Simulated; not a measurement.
# Fe4Ir2O8, r2SCAN: a self-consistent calculation at fixed positions

Program: an electronic-structure code (development build), plane waves with its own PAW datasets. The cell is a known structure type with other elements put in, at an estimated volume. It was generated, and needn't be a real material.

## Input

Lengths are in Å, energies in eV and positions fractional. Keys for the starting density, mixing and convergence are left out.

```yaml
crystal:
  lattice:
    - [0.0, 4.17248544, 4.17248544]
    - [4.17248544, 0.0, 4.17248544]
    - [4.17248544, 4.17248544, 0.0]
  atoms:
    - { symbol: Fe, position: [0.5, 0.5, 0.5] }
    - { symbol: Fe, position: [0.0, 0.5, 0.5] }
    - { symbol: Fe, position: [0.5, 0.5, 0.0] }
    - { symbol: Fe, position: [0.5, 0.0, 0.5] }
    - { symbol: Ir, position: [0.875, 0.875, 0.875] }
    - { symbol: Ir, position: [0.125, 0.125, 0.125] }
    - { symbol: O, position: [0.25, 0.25, 0.25] }
    - { symbol: O, position: [0.25, 0.75, 0.75] }
    - { symbol: O, position: [0.25, 0.25, 0.75] }
    - { symbol: O, position: [0.75, 0.25, 0.75] }
    - { symbol: O, position: [0.75, 0.25, 0.25] }
    - { symbol: O, position: [0.75, 0.75, 0.75] }
    - { symbol: O, position: [0.25, 0.75, 0.25] }
    - { symbol: O, position: [0.75, 0.75, 0.25] }
kpoints:
  mp_grid: { grid: [4, 4, 4], shift: [0.0, 0.0, 0.0] }
magnetization:
  spin_polarized: false
scf:
  occupations: { method: tetrahedron }
  lower_state_search: "off"
hamiltonian:
  pseudopotentials: { kind: paw }
  xc: r2scan
basis:
  ecutwfc: 500
```

## Result

- Free energy: -46373.0622 eV per cell, -3312.3616 eV per atom (its zero depends on the PAW datasets)
- Valence electrons: 146
- k-points at the start of the run: 8
- Spin: not polarised

Electrons near each atom are the smooth valence density's integral over a sphere (radii in Å: Fe 1.40, Ir 1.40, O 0.95). The spheres may overlap, only waves up to 11 Å⁻¹ are summed, and the values aren't ionic charges.

| Atom | Electrons |
|---|---|
| Fe 1 | 15.83 |
| Fe 2 | 15.83 |
| Fe 3 | 15.83 |
| Fe 4 | 15.83 |
| Ir 5 | 17.30 |
| Ir 6 | 17.30 |
| O 7 | 5.81 |
| O 8 | 5.81 |
| O 9 | 5.81 |
| O 10 | 5.81 |
| O 11 | 5.81 |
| O 12 | 5.81 |
| O 13 | 5.81 |
| O 14 | 5.81 |

Long-wave Fourier components of the smooth valence density, as its integral over the cell times exp(-iG·r), in electrons:

| h k l | d, Å | Re | Im |
|---|---|---|---|
| 0 0 1 | 4.818 | -8.64 | 0.00 |
| 0 1 0 | 4.818 | -8.64 | 0.00 |
| 1 0 0 | 4.818 | -8.64 | 0.00 |
| 1 1 1 | 4.818 | 8.64 | 0.00 |
| 0 1 -1 | 2.950 | 19.2 | 0.00 |
| 1 0 -1 | 2.950 | 19.2 | 0.00 |
| 1 1 2 | 2.950 | -19.2 | 0.00 |
| 1 2 1 | 2.950 | -19.2 | 0.00 |
| 1 -1 0 | 2.950 | 19.2 | 0.00 |
| 2 1 1 | 2.950 | -19.2 | 0.00 |
| 1 1 -1 | 2.516 | 32.0 | 0.00 |
| 1 2 0 | 2.516 | -32.0 | 0.00 |
| 2 1 0 | 2.516 | -32.0 | 0.00 |
| 2 2 1 | 2.516 | -32.0 | 0.00 |

This state isn't known to be the ground state.
